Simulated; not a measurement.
# Se4Rh2Cu, PBE +U: a self-consistent calculation at fixed positions

Program: an electronic-structure code (development build), plane waves with its own PAW datasets. The cell is a known structure type with other elements put in, at an estimated volume. It was generated, and needn't be a real material.

## Input

Lengths are in Å, energies in eV and positions fractional. Keys for the starting density, mixing and convergence are left out.

```yaml
crystal:
  lattice:
    - [0.0, 3.63189978, 0.0]
    - [6.12996893, -1.8159494, 0.0]
    - [2.96999435, 0.0, -5.50206221]
  atoms:
    - { symbol: Se, position: [0.118, 0.236, 0.545] }
    - { symbol: Se, position: [0.882, 0.764, 0.455] }
    - { symbol: Se, position: [0.634, 0.268, 0.019] }
    - { symbol: Se, position: [0.366, 0.732, 0.981] }
    - { symbol: Rh, position: [0.734, 0.468, 0.288] }
    - { symbol: Rh, position: [0.266, 0.532, 0.712] }
    - { symbol: Cu, position: [0.0, 0.0, 0.0] }
kpoints:
  mp_grid: { grid: [5, 4, 3], shift: [0.5, 0.5, 0.5] }
magnetization:
  spin_polarized: false
scf:
  occupations: { method: fermi_dirac, width: 0.0479 }
hamiltonian:
  pseudopotentials: { kind: paw }
  xc: pbe
  hubbard:
    projectors: all-electron-ortho-atomic
    sites:
      - { species: Cu, l: d, u_eff: 4.01 }
      - { species: Rh, l: d, u_eff: 1.41 }
    double_counting: amf
basis:
  ecutwfc: 420
```

## Result

- Free energy: -41309.4309 eV per cell, -5901.3473 eV per atom (its zero depends on the PAW datasets)
- Energy extrapolated to zero smearing: -41309.4205 eV per cell
- Valence electrons: 117
- k-points at the start of the run: 30
- Spin: not polarised

Electrons near each atom are the smooth valence density's integral over a sphere (radii in Å: Se 1.40, Rh 1.40, Cu 1.40). The spheres may overlap, only waves up to 11 Å⁻¹ are summed, and the values aren't ionic charges.

| Atom | Electrons |
|---|---|
| Se 1 | 15.24 |
| Se 2 | 15.24 |
| Se 3 | 15.16 |
| Se 4 | 15.16 |
| Rh 5 | 16.51 |
| Rh 6 | 16.51 |
| Cu 7 | 18.74 |

Eigenvalues of the Hubbard occupation matrices (for one spin):

- Rh 5 4d: 0.61 0.63 0.94 0.96 0.96
- Rh 6 4d: 0.61 0.63 0.94 0.96 0.96
- Cu 7 3d: 0.93 0.94 0.99 0.99 0.99

Long-wave Fourier components of the smooth valence density, as the integral over the cell of the density times exp(-iG·r), in electrons:

| h k l | d, Å | Re | Im |
|---|---|---|---|
| 0 0 1 | 5.502 | 11.3 | 0.00 |
| 0 1 0 | 5.394 | -11.9 | 0.00 |
| 0 1 1 | 5.316 | 17.3 | 0.00 |
| 1 0 0 | 3.442 | 14.6 | 0.00 |
| 1 -1 0 | 3.442 | 14.6 | 0.00 |
| 0 1 -1 | 3.172 | 16.5 | 0.00 |
| 1 0 1 | 3.140 | 12.4 | 0.00 |
| 1 -1 -1 | 3.140 | 12.4 | 0.00 |
| 0 1 2 | 3.124 | 18.2 | 0.00 |
| 0 2 1 | 3.064 | 19.3 | 0.00 |
| 0 0 2 | 2.751 | 33.5 | 0.00 |
| 1 0 -1 | 2.737 | -38.2 | 0.00 |
| 1 -1 1 | 2.737 | -38.2 | 0.00 |
| 0 2 0 | 2.697 | -7.79 | 0.00 |

This state isn't known to be the ground state.
